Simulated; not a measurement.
# Ba6Pb2Rh2, a composed functional: a self-consistent calculation at fixed positions

Program: an electronic-structure code (development build), plane waves with its own PAW datasets. The cell is a known structure type with other elements put in, at an estimated volume. It was generated, and needn't be a real material.

## Input

Lengths are in Å, energies in eV and positions fractional. Keys for the starting density, mixing and convergence are left out.

```yaml
crystal:
  lattice:
    - [0.0, 7.749936, 0.0]
    - [7.749936, 0.0, 0.0]
    - [3.874968, 3.874968, -5.480262]
  atoms:
    - { symbol: Ba, position: [0.25, 0.2312, 0.5] }
    - { symbol: Ba, position: [0.75, 0.7688, 0.5] }
    - { symbol: Ba, position: [0.25941, 0.25941, 0.98118] }
    - { symbol: Ba, position: [0.24059, 0.74059, 0.01882] }
    - { symbol: Ba, position: [0.74059, 0.74059, 0.01882] }
    - { symbol: Ba, position: [0.75941, 0.25941, 0.98118] }
    - { symbol: Pb, position: [0.25, 0.74967, 0.5] }
    - { symbol: Pb, position: [0.75, 0.25033, 0.5] }
    - { symbol: Rh, position: [0.0, 0.0, 0.0] }
    - { symbol: Rh, position: [0.5, 0.5, 0.0] }
kpoints:
  mp_grid: { grid: [3, 3, 4], shift: [0.0, 0.0, 0.5] }
magnetization:
  spin_polarized: false
scf:
  occupations: { method: fermi_dirac }
  lower_state_search: "off"
hamiltonian:
  pseudopotentials: { kind: paw }
  xc: { exchange: pbe, correlation: lda }
basis:
  ecutwfc: 420
```

## Result

- Free energy: -72996.5509 eV per cell, -7299.6551 eV per atom (its zero depends on the PAW datasets)
- Energy extrapolated to zero smearing: -72996.4239 eV per cell
- Valence electrons: 122
- k-points at the start of the run: 18
- Spin: not polarised

Electrons near each atom are the smooth valence density's integral over a sphere (radii in Å: Ba 1.40, Pb 1.40, Rh 1.40). The spheres may overlap, only waves up to 11 Å⁻¹ are summed, and the values aren't ionic charges.

| Atom | Electrons |
|---|---|
| Ba 1 | 7.56 |
| Ba 2 | 7.56 |
| Ba 3 | 7.56 |
| Ba 4 | 7.56 |
| Ba 5 | 7.56 |
| Ba 6 | 7.56 |
| Pb 7 | 12.13 |
| Pb 8 | 12.13 |
| Rh 9 | 16.71 |
| Rh 10 | 16.71 |

Long-wave Fourier components of the smooth valence density, as its integral over the cell times exp(-iG·r), in electrons:

| h k l | d, Å | Re | Im |
|---|---|---|---|
| 0 1 0 | 6.328 | -0.06 | 0.00 |
| 0 1 1 | 6.328 | 0.06 | 0.00 |
| 0 0 1 | 5.480 | 20.3 | 0.00 |
| 1 1 1 | 5.480 | 20.3 | 0.00 |
| 1 -1 0 | 5.480 | 20.3 | 0.00 |
| 1 1 0 | 3.875 | 35.0 | 0.00 |
| 1 1 2 | 3.875 | 35.0 | 0.00 |
| 1 -1 1 | 3.875 | 35.0 | 0.00 |
| 1 -1 -1 | 3.875 | 35.0 | 0.00 |
| 0 2 1 | 3.875 | 34.6 | 0.00 |
| 2 0 1 | 3.875 | 34.9 | 0.00 |
| 0 1 2 | 3.305 | 3.77 | 0.00 |
| 0 1 -1 | 3.305 | -3.77 | 0.00 |
| 1 2 1 | 3.305 | 1.96 | 0.00 |

This state isn't known to be the ground state.
